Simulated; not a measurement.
# Cs4F8O2Te2, PBE: a self-consistent calculation at fixed positions

Program: an electronic-structure code (development build), plane waves with its own PAW datasets. The cell is strained, with displaced atoms. It was generated, and needn't be a real material.

## Input

Lengths are in Å, energies in eV and positions fractional. Keys for the starting density, mixing and convergence are left out.

```yaml
crystal:
  lattice:
    - [6.637436, -0.025654, 0.011093]
    - [3.346768, -7.2437, 0.082282]
    - [-0.011881, 0.07517, -7.170908]
  atoms:
    - { symbol: Cs, position: [0.569438, 0.871173, 0.765702] }
    - { symbol: Cs, position: [0.421421, 0.132466, 0.264216] }
    - { symbol: F, position: [0.105749, 0.206414, 0.955846] }
    - { symbol: F, position: [0.883973, 0.783958, 0.41987] }
    - { symbol: F, position: [0.311419, 0.804427, 0.056096] }
    - { symbol: F, position: [0.673323, 0.229163, 0.545745] }
    - { symbol: F, position: [0.877027, 0.765311, 0.067969] }
    - { symbol: F, position: [0.105092, 0.225288, 0.542084] }
    - { symbol: F, position: [0.686104, 0.238588, 0.936046] }
    - { symbol: F, position: [0.340291, 0.793417, 0.462447] }
    - { symbol: Cs, position: [0.271231, 0.50204, 0.752301] }
    - { symbol: Cs, position: [0.765386, 0.487907, 0.258294] }
    - { symbol: O, position: [0.746994, 0.476208, 0.750893] }
    - { symbol: O, position: [0.222038, 0.561522, 0.22494] }
    - { symbol: Te, position: [0.899759, 0.199214, 0.751583] }
    - { symbol: Te, position: [0.105973, 0.793296, 0.237899] }
kpoints:
  mp_grid: { grid: [3, 3, 3], shift: [0.0, 0.5, 0.5] }
magnetization:
  spin_polarized: false
scf:
  occupations: { method: fermi_dirac }
  lower_state_search: "off"
hamiltonian:
  pseudopotentials: { kind: paw }
  xc: pbe
basis:
  ecutwfc: 420
```

## Result

- Free energy: -44252.0732 eV per cell, -2765.7546 eV per atom (its zero depends on the PAW datasets)
- Energy extrapolated to zero smearing: -44252.0732 eV per cell
- Valence electrons: 136
- k-points at the start of the run: 14
- Spin: not polarised

Electrons near each atom are the smooth valence density's integral over a sphere (radii in Å: Cs 1.40, F 0.96, O 0.95, Te 1.40). The spheres may overlap, only waves up to 11 Å⁻¹ are summed, and the values aren't ionic charges.

| Atom | Electrons |
|---|---|
| Cs 1 | 6.71 |
| Cs 2 | 6.70 |
| F 3 | 6.72 |
| F 4 | 6.74 |
| F 5 | 6.77 |
| F 6 | 6.72 |
| F 7 | 6.73 |
| F 8 | 6.70 |
| F 9 | 6.79 |
| F 10 | 6.67 |
| Cs 11 | 6.70 |
| Cs 12 | 6.70 |
| O 13 | 5.58 |
| O 14 | 5.88 |
| Te 15 | 14.53 |
| Te 16 | 15.18 |

Long-wave Fourier components of the smooth valence density, as its integral over the cell times exp(-iG·r), in electrons:

| h k l | d, Å | Re | Im |
|---|---|---|---|
| 0 1 0 | 7.229 | 2.77 | 0.64 |
| 0 0 1 | 7.170 | 1.52 | -1.71 |
| 1 1 0 | 6.050 | 19.9 | -3.88 |
| 1 0 0 | 6.015 | 18.8 | 0.58 |
| 0 1 -1 | 5.145 | -35.3 | 3.11 |
| 0 1 1 | 5.038 | 34.6 | 1.55 |
| 1 1 -1 | 4.651 | -19.7 | -3.09 |
| 1 0 1 | 4.621 | -18.1 | -5.05 |
| 1 1 1 | 4.597 | 22.1 | 4.06 |
| 1 0 -1 | 4.595 | 23.0 | 2.63 |
| 1 2 0 | 3.914 | -20.7 | -5.95 |
| 1 -1 0 | 3.886 | -18.1 | -2.34 |
| 0 2 0 | 3.615 | -44.3 | 0.91 |
| 0 0 2 | 3.585 | -10.4 | -0.27 |

This state isn't known to be the ground state.
